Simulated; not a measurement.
# BeSe, a composed functional: a self-consistent calculation at fixed positions

Program: an electronic-structure code (development build), plane waves with its own PAW datasets. The cell matches entry 9008837 of the Crystallography Open Database, at 0.979 times its volume per atom.

## Input

Lengths are in Å, energies in eV and positions fractional. Keys for the starting density, mixing and convergence are left out.

```yaml
crystal:
  lattice:
    - [0.0, 2.516661, 2.516661]
    - [2.516661, 0.0, 2.516661]
    - [2.516661, 2.516661, 0.0]
  atoms:
    - { symbol: Be, position: [0.0, 0.0, 0.0] }
    - { symbol: Se, position: [0.25, 0.25, 0.25] }
kpoints:
  mp_grid: { grid: [4, 4, 4], shift: [0, 0, 0] }
magnetization:
  spin_polarized: false
scf:
  occupations: { method: fermi_dirac }
hamiltonian:
  pseudopotentials: { kind: paw }
  xc:
    exchange: hjs_pbesol
    correlation: pbesol
    exx: { coeff: 0.304, omega: 0.256 }
basis:
  ecutwfc: 420
```

## Result

The hybrid ran on the mesh above. Its free energy and density were then corrected to a 6×6×6 mesh, by adding the change that a PBEsol run showed between the two meshes.

- Free energy: -5534.5837 eV per cell, -2767.2918 eV per atom (its zero depends on the PAW datasets)
- Valence electrons: 18
- k-points at the start of the run: 8
- Spin: not polarised

Electrons near each atom are the smooth valence density's integral over a sphere (radii in Å: Be 1.31, Se 1.40). The spheres may overlap, only waves up to 11 Å⁻¹ are summed, and the values aren't ionic charges.

| Atom | Electrons |
|---|---|
| Be 1 | 2.33 |
| Se 2 | 15.38 |

Long-wave Fourier components of the smooth valence density, as its integral over the cell times exp(-iG·r), in electrons:

| h k l | d, Å | Re | Im |
|---|---|---|---|
| 0 0 1 | 2.906 | 0.52 | -10.7 |
| 0 1 0 | 2.906 | 0.52 | -10.7 |
| 1 0 0 | 2.906 | 0.52 | -10.7 |
| 1 1 1 | 2.906 | 0.52 | 10.7 |
| 0 1 1 | 2.517 | -9.31 | 0.00 |
| 1 0 1 | 2.517 | -9.31 | 0.00 |
| 1 1 0 | 2.517 | -9.31 | 0.00 |
| 0 1 -1 | 1.780 | 6.84 | 0.00 |
| 1 0 -1 | 1.780 | 6.84 | 0.00 |
| 1 1 2 | 1.780 | 6.84 | 0.00 |
| 1 2 1 | 1.780 | 6.84 | 0.00 |
| 1 -1 0 | 1.780 | 6.84 | 0.00 |
| 2 1 1 | 1.780 | 6.84 | 0.00 |
| 0 1 2 | 1.518 | -0.12 | 5.64 |

This state isn't known to be the ground state.
